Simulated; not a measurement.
# Eu4Cl4, a composed functional: a self-consistent calculation at fixed positions

Program: an electronic-structure code (development build), plane waves with its own PAW datasets. The cell is disordered. It was generated, and needn't be a real material.

## Input

Lengths are in Å, energies in eV and positions fractional. Keys for the starting density, mixing and convergence are left out.

```yaml
crystal:
  lattice:
    - [7.280162, -0.641966, -0.994503]
    - [1.120669, 6.362039, 0.582165]
    - [1.254376, 0.739536, 6.383966]
  atoms:
    - { symbol: Eu, position: [0.664033, 0.72232, 0.013969] }
    - { symbol: Eu, position: [0.155556, 0.036612, 0.86177] }
    - { symbol: Eu, position: [0.856814, 0.139767, 0.345946] }
    - { symbol: Eu, position: [0.191136, 0.629488, 0.435082] }
    - { symbol: Cl, position: [0.268693, 0.524589, 0.949449] }
    - { symbol: Cl, position: [0.41943, 0.243226, 0.265832] }
    - { symbol: Cl, position: [0.837915, 0.416581, 0.70872] }
    - { symbol: Cl, position: [0.610195, 0.727122, 0.514715] }
kpoints:
  mp_grid: { grid: [3, 3, 3], shift: [0.0, 0.0, 0.0] }
magnetization:
  spin_polarized: false
scf:
  occupations: { method: gaussian, width: 0.0165 }
  lower_state_search: standard
hamiltonian:
  pseudopotentials: { kind: paw }
  xc: { exchange: r2scan, correlation: pbe }
basis:
  ecutwfc: 500
```

## Result

- Free energy: -39428.9505 eV per cell, -4928.6188 eV per atom (its zero depends on the PAW datasets)
- Energy extrapolated to zero smearing: -39428.9475 eV per cell
- Valence electrons: 96
- k-points at the start of the run: 14
- Spin: not polarised

Electrons near each atom are the smooth valence density's integral over a sphere (radii in Å: Eu 1.40, Cl 1.28). The spheres may overlap, only waves up to 11 Å⁻¹ are summed, and the values aren't ionic charges.

| Atom | Electrons |
|---|---|
| Eu 1 | 14.60 |
| Eu 2 | 14.62 |
| Eu 3 | 14.60 |
| Eu 4 | 14.60 |
| Cl 5 | 6.22 |
| Cl 6 | 6.21 |
| Cl 7 | 6.22 |
| Cl 8 | 6.23 |

Long-wave Fourier components of the smooth valence density, as its integral over the cell times exp(-iG·r), in electrons:

| h k l | d, Å | Re | Im |
|---|---|---|---|
| 1 0 0 | 7.352 | 7.75 | -1.71 |
| 0 0 1 | 6.367 | -0.19 | -5.66 |
| 0 1 0 | 6.297 | -0.84 | 8.27 |
| 0 1 1 | 5.098 | 1.52 | 4.51 |
| 1 1 0 | 4.941 | 9.32 | -8.78 |
| 1 0 1 | 4.891 | -0.48 | 4.52 |
| 1 0 -1 | 4.739 | -14.4 | -4.47 |
| 1 -1 0 | 4.639 | 8.43 | 14.4 |
| 1 1 1 | 4.350 | 6.87 | -21.2 |
| 1 -1 -1 | 4.046 | 11.5 | -15.2 |
| 0 1 -1 | 4.039 | 9.80 | 4.17 |
| 2 0 0 | 3.676 | -23.0 | -12.4 |
| 1 1 -1 | 3.571 | -31.2 | -9.77 |
| 1 -1 1 | 3.510 | 35.7 | -2.95 |

This state isn't known to be the ground state.
